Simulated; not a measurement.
# SrMn2O3, a composed functional: a self-consistent calculation at fixed positions

Program: an electronic-structure code (development build), plane waves with its own PAW datasets. The cell is a known structure type with other elements put in, at an estimated volume. It was generated, and needn't be a real material.

## Input

Lengths are in Å, energies in eV and positions fractional. Keys for the starting density, mixing and convergence are left out.

```yaml
crystal:
  lattice:
    - [0.0, 0.0, 3.432669]
    - [0.0, -4.237684, 0.0]
    - [5.299279, 2.118842, -1.716334]
  atoms:
    - { symbol: Sr, position: [0.5, 0.0, 0.0], spin: 0.0 }
    - { symbol: Mn, position: [0.1883, 0.6883, 0.3766], spin: 4.5 }
    - { symbol: Mn, position: [0.8117, 0.3117, 0.6234], spin: -4.5 }
    - { symbol: O, position: [0.203, 0.203, 0.406], spin: 0.0 }
    - { symbol: O, position: [0.797, 0.797, 0.594], spin: 0.0 }
    - { symbol: O, position: [0.0, 0.5, 0.0], spin: 0.0 }
kpoints:
  mp_grid: { grid: [3, 3, 2], shift: [0, 0, 0] }
magnetization:
  spin_polarized: true
scf:
  occupations: { method: fermi_dirac, width: 0.0102 }
hamiltonian:
  pseudopotentials: { kind: paw }
  xc:
    exchange: pbe
    correlation: pbe
    exx: { coeff: 0.2, omega: 0.289 }
basis:
  ecutwfc: 420
```

## Result

The hybrid ran on the mesh above. Its free energy and density were then corrected to a 6×5×4 mesh, by adding the change that a PBE run showed between the two meshes.

- Free energy: -13049.0466 eV per cell, -2174.8411 eV per atom (its zero depends on the PAW datasets)
- Valence electrons: 58
- k-points at the start of the run: 10
- Spin: collinear
- Total spin moment of the cell: about 0.0 μB

Electrons near each atom are the smooth valence density's integral over a sphere (radii in Å: Sr 1.40, Mn 1.40, O 0.95). The spheres may overlap, only waves up to 11 Å⁻¹ are summed, and the values aren't ionic charges. The spin moments are the program's own, from other spheres that don't overlap.

| Atom | Electrons | Spin moment, μB |
|---|---|---|
| Sr 1 | 8.04 | 0.00 |
| Mn 2 | 14.59 | 3.92 |
| Mn 3 | 14.59 | -3.92 |
| O 4 | 5.76 | -0.03 |
| O 5 | 5.76 | 0.03 |
| O 6 | 5.72 | 0.00 |

Long-wave Fourier components of the smooth valence density, as its integral over the cell times exp(-iG·r), in electrons:

| h k l | d, Å | Re | Im |
|---|---|---|---|
| 0 0 1 | 5.299 | -14.8 | 0.00 |
| 0 1 0 | 3.935 | -5.06 | 0.00 |
| 0 1 -1 | 3.935 | -5.06 | 0.00 |
| 1 0 0 | 3.266 | 10.8 | 0.00 |
| 1 0 -1 | 3.266 | 10.8 | 0.00 |
| 0 1 1 | 2.714 | 11.1 | 0.00 |
| 0 1 -2 | 2.714 | 11.1 | 0.00 |
| 1 1 -1 | 2.667 | -19.1 | 0.00 |
| 1 -1 0 | 2.667 | -19.1 | 0.00 |
| 0 0 2 | 2.650 | 11.7 | 0.00 |
| 1 0 -2 | 2.462 | -22.5 | 0.00 |
| 1 0 1 | 2.462 | -22.5 | 0.00 |
| 1 1 0 | 2.383 | -0.67 | 0.00 |
| 1 1 -2 | 2.383 | -0.67 | 0.00 |

This state isn't known to be the ground state.
